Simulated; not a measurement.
# Zn6P4, r2SCAN: a self-consistent calculation at fixed positions

Program: an electronic-structure code (development build), plane waves with its own PAW datasets. The cell is disordered. It was generated, and needn't be a real material.

## Input

Lengths are in Å, energies in eV and positions fractional. Keys for the starting density, mixing and convergence are left out.

```yaml
crystal:
  lattice:
    - [6.804097, -0.121279, -0.326442]
    - [0.110365, 5.320153, -0.493801]
    - [-0.133931, -0.022682, 5.637767]
  atoms:
    - { symbol: Zn, position: [0.984998, 0.097652, 0.807304] }
    - { symbol: Zn, position: [0.775559, 0.954922, 0.361988] }
    - { symbol: Zn, position: [0.869035, 0.455435, 0.178324] }
    - { symbol: Zn, position: [0.387738, 0.248078, 0.864455] }
    - { symbol: Zn, position: [0.735457, 0.669951, 0.753288] }
    - { symbol: Zn, position: [0.504897, 0.351152, 0.408442] }
    - { symbol: P, position: [0.476371, 0.709501, 0.094876] }
    - { symbol: P, position: [0.128082, 0.860286, 0.188868] }
    - { symbol: P, position: [0.091109, 0.512769, 0.603925] }
    - { symbol: P, position: [0.379205, 0.821432, 0.559386] }
kpoints:
  mp_grid: { grid: [3, 4, 3], shift: [0.0, 0.0, 0.5] }
magnetization:
  spin_polarized: false
scf:
  occupations: { method: fermi_dirac }
  lower_state_search: "off"
hamiltonian:
  pseudopotentials: { kind: paw }
  xc: r2scan
basis:
  ecutwfc: 500
```

## Result

- Free energy: -22985.8389 eV per cell, -2298.5839 eV per atom (its zero depends on the PAW datasets)
- Energy extrapolated to zero smearing: -22985.7741 eV per cell
- Valence electrons: 92
- k-points at the start of the run: 19
- Spin: not polarised

Electrons near each atom are the smooth valence density's integral over a sphere (radii in Å: Zn 1.40, P 1.39). The spheres may overlap, only waves up to 11 Å⁻¹ are summed, and the values aren't ionic charges.

| Atom | Electrons |
|---|---|
| Zn 1 | 10.95 |
| Zn 2 | 11.01 |
| Zn 3 | 10.96 |
| Zn 4 | 10.90 |
| Zn 5 | 10.99 |
| Zn 6 | 10.98 |
| P 7 | 4.23 |
| P 8 | 4.16 |
| P 9 | 4.13 |
| P 10 | 4.17 |

Long-wave Fourier components of the smooth valence density, as its integral over the cell times exp(-iG·r), in electrons:

| h k l | d, Å | Re | Im |
|---|---|---|---|
| 1 0 0 | 6.795 | -0.85 | 15.6 |
| 0 0 1 | 5.599 | -2.13 | 3.18 |
| 0 1 0 | 5.319 | -3.24 | -6.02 |
| 1 0 -1 | 4.480 | -0.75 | -6.34 |
| 1 1 0 | 4.189 | -2.96 | 2.22 |
| 1 -1 0 | 4.188 | 18.6 | -6.87 |
| 1 0 1 | 4.178 | 14.6 | -3.87 |
| 0 1 -1 | 4.057 | -3.22 | -8.58 |
| 0 1 1 | 3.683 | 0.22 | 0.92 |
| 1 1 -1 | 3.566 | -11.1 | -6.67 |
| 1 -1 1 | 3.406 | -0.66 | 14.1 |
| 2 0 0 | 3.398 | 4.25 | 18.6 |
| 1 -1 -1 | 3.303 | -0.05 | -22.2 |
| 1 1 1 | 3.176 | 1.64 | -18.6 |

This state isn't known to be the ground state.
